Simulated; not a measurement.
# S4GeHgCu2, RPBE: a self-consistent calculation at fixed positions

Program: an electronic-structure code (development build), plane waves with its own PAW datasets. The cell is strained, with displaced atoms. It was generated, and needn't be a real material.

## Input

Lengths are in Å, energies in eV and positions fractional. Keys for the starting density, mixing and convergence are left out.

```yaml
crystal:
  lattice:
    - [-0.102731, 5.454094, -0.126339]
    - [5.322542, -0.102731, 0.032276]
    - [2.578901, 2.797044, -5.309004]
  atoms:
    - { symbol: S, position: [0.40254, 0.394045, 0.743614] }
    - { symbol: S, position: [0.586187, 0.143117, 0.259075] }
    - { symbol: S, position: [0.888595, 0.879898, 0.714887] }
    - { symbol: S, position: [0.120367, 0.599775, 0.269746] }
    - { symbol: Ge, position: [0.496095, 0.52043, 0.996542] }
    - { symbol: Hg, position: [0.015152, 0.983951, 0.002491] }
    - { symbol: Cu, position: [0.748938, 0.222627, 0.507483], spin: 1, spin_axis: [-0.53359, -0.67351, -0.51153] }
    - { symbol: Cu, position: [0.243458, 0.749675, 0.512923], spin: 1, spin_axis: [0.60543, 0.73703, 0.30041] }
kpoints:
  mp_grid: { grid: [4, 4, 4], shift: [0.0, 0.5, 0.0] }
magnetization:
  noncollinear: true
  spin_orbit: false
scf:
  occupations: { method: fermi_dirac, width: 0.1493 }
hamiltonian:
  pseudopotentials: { kind: paw }
  xc: rpbe
basis:
  ecutwfc: 420
```

## Result

- Free energy: -35013.1054 eV per cell, -4376.6382 eV per atom (its zero depends on the PAW datasets)
- Energy extrapolated to zero smearing: -35013.0944 eV per cell
- Valence electrons: 96
- k-points at the start of the run: 32
- Spin: spinor wavefunctions, with every site's spin moment under 0.01 μB

Electrons near each atom are the smooth valence density's integral over a sphere (radii in Å: S 1.32, Ge 1.40, Hg 1.40, Cu 1.40). The spheres may overlap, only waves up to 11 Å⁻¹ are summed, and the values aren't ionic charges.

| Atom | Electrons |
|---|---|
| S 1 | 5.52 |
| S 2 | 5.47 |
| S 3 | 5.62 |
| S 4 | 5.54 |
| Ge 5 | 13.27 |
| Hg 6 | 18.77 |
| Cu 7 | 18.87 |
| Cu 8 | 18.95 |

Long-wave Fourier components of the smooth valence density, as its integral over the cell times exp(-iG·r), in electrons:

| h k l | d, Å | Re | Im |
|---|---|---|---|
| 0 0 1 | 5.258 | -7.54 | 2.11 |
| 1 0 1 | 4.930 | 2.87 | -2.35 |
| 0 1 0 | 4.767 | 6.44 | 2.78 |
| 1 0 0 | 4.748 | 4.32 | -2.23 |
| 0 1 1 | 4.726 | -0.20 | 2.31 |
| 1 -1 0 | 3.880 | -6.43 | -0.45 |
| 1 1 1 | 3.736 | -6.37 | -1.49 |
| 1 -1 1 | 3.184 | 51.5 | 6.51 |
| 1 1 2 | 3.080 | 51.9 | -12.2 |
| 1 -1 -1 | 3.063 | 51.4 | -11.5 |
| 1 1 0 | 3.011 | 51.3 | 12.7 |
| 1 0 2 | 3.011 | 4.02 | -2.28 |
| 0 1 -1 | 2.941 | 1.43 | 1.89 |
| 0 1 2 | 2.913 | 7.47 | 1.08 |

This state isn't known to be the ground state.
